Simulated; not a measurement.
# Na8Sb2O6, PBE: a self-consistent calculation at fixed positions

Program: an electronic-structure code (development build), plane waves with its own PAW datasets. The cell is a known structure type with other elements put in, then strained and with its atoms displaced. It was generated, and needn't be a real material.

## Input

Lengths are in Å, energies in eV and positions fractional. Keys for the starting density, mixing and convergence are left out.

```yaml
crystal:
  lattice:
    - [8.503534, -0.002804, 0.009637]
    - [-2.354825, 6.048433, 0.00849]
    - [0.007944, -2.969571, 5.21015]
  atoms:
    - { symbol: Na, position: [0.272088, 0.814344, 0.705525] }
    - { symbol: Na, position: [0.099598, 0.654076, 0.20775] }
    - { symbol: Na, position: [0.20517, 0.282488, 0.616427] }
    - { symbol: Sb, position: [0.99577, 0.977015, 0.97816] }
    - { symbol: O, position: [0.857183, 0.680138, 0.002205] }
    - { symbol: O, position: [0.524564, 0.919749, 0.56306] }
    - { symbol: O, position: [0.07647, 0.318221, 0.299211] }
    - { symbol: Na, position: [0.776558, 0.800982, 0.401019] }
    - { symbol: Na, position: [0.606832, 0.647655, 0.749751] }
    - { symbol: Na, position: [0.38337, 0.470142, 0.232182] }
    - { symbol: Na, position: [0.684803, 0.24673, 0.938039] }
    - { symbol: O, position: [0.362449, 0.679039, 0.992222] }
    - { symbol: O, position: [0.039851, 0.898906, 0.647477] }
    - { symbol: O, position: [0.58225, 0.312775, 0.318924] }
    - { symbol: Na, position: [0.866388, 0.426854, 0.516064] }
    - { symbol: Sb, position: [0.500085, 0.987893, 0.281946] }
kpoints:
  mp_grid: { grid: [3, 4, 4], shift: [0.0, 0.5, 0.0] }
magnetization:
  spin_polarized: false
scf:
  occupations: { method: fermi_dirac }
  lower_state_search: "off"
hamiltonian:
  pseudopotentials: { kind: paw }
  xc: pbe
basis:
  ecutwfc: 420
```

## Result

- Free energy: -28266.3014 eV per cell, -1766.6438 eV per atom (its zero depends on the PAW datasets)
- Energy extrapolated to zero smearing: -28266.2295 eV per cell
- Valence electrons: 138
- k-points at the start of the run: 24
- Spin: not polarised

Electrons near each atom are the smooth valence density's integral over a sphere (radii in Å: Na 1.40, Sb 1.40, O 0.95). The spheres may overlap, only waves up to 11 Å⁻¹ are summed, and the values aren't ionic charges.

| Atom | Electrons |
|---|---|
| Na 1 | 8.42 |
| Na 2 | 8.33 |
| Na 3 | 8.34 |
| Sb 4 | 13.72 |
| O 5 | 5.67 |
| O 6 | 5.67 |
| O 7 | 5.64 |
| Na 8 | 8.35 |
| Na 9 | 8.33 |
| Na 10 | 8.36 |
| Na 11 | 8.40 |
| O 12 | 5.71 |
| O 13 | 5.72 |
| O 14 | 5.73 |
| Na 15 | 8.38 |
| Sb 16 | 13.92 |

Long-wave Fourier components of the smooth valence density, as its integral over the cell times exp(-iG·r), in electrons:

| h k l | d, Å | Re | Im |
|---|---|---|---|
| 1 0 0 | 7.764 | -1.29 | 0.67 |
| 1 -1 0 | 5.525 | -1.68 | -0.88 |
| 0 1 0 | 5.260 | 4.72 | 15.6 |
| 0 0 1 | 5.216 | -3.78 | -9.52 |
| 0 1 -1 | 5.204 | 11.1 | -0.14 |
| 1 -1 1 | 4.801 | 10.6 | 7.30 |
| 1 0 -1 | 4.794 | 6.71 | -6.61 |
| 2 -1 0 | 3.998 | 34.0 | -9.02 |
| 1 0 1 | 3.978 | 6.12 | 7.09 |
| 1 1 -1 | 3.964 | 7.54 | -3.77 |
| 2 0 0 | 3.882 | 12.8 | -6.59 |
| 1 1 0 | 3.708 | 1.32 | 1.91 |
| 2 -1 1 | 3.471 | 20.1 | -6.12 |
| 2 0 -1 | 3.462 | 0.48 | 21.5 |

This state isn't known to be the ground state.
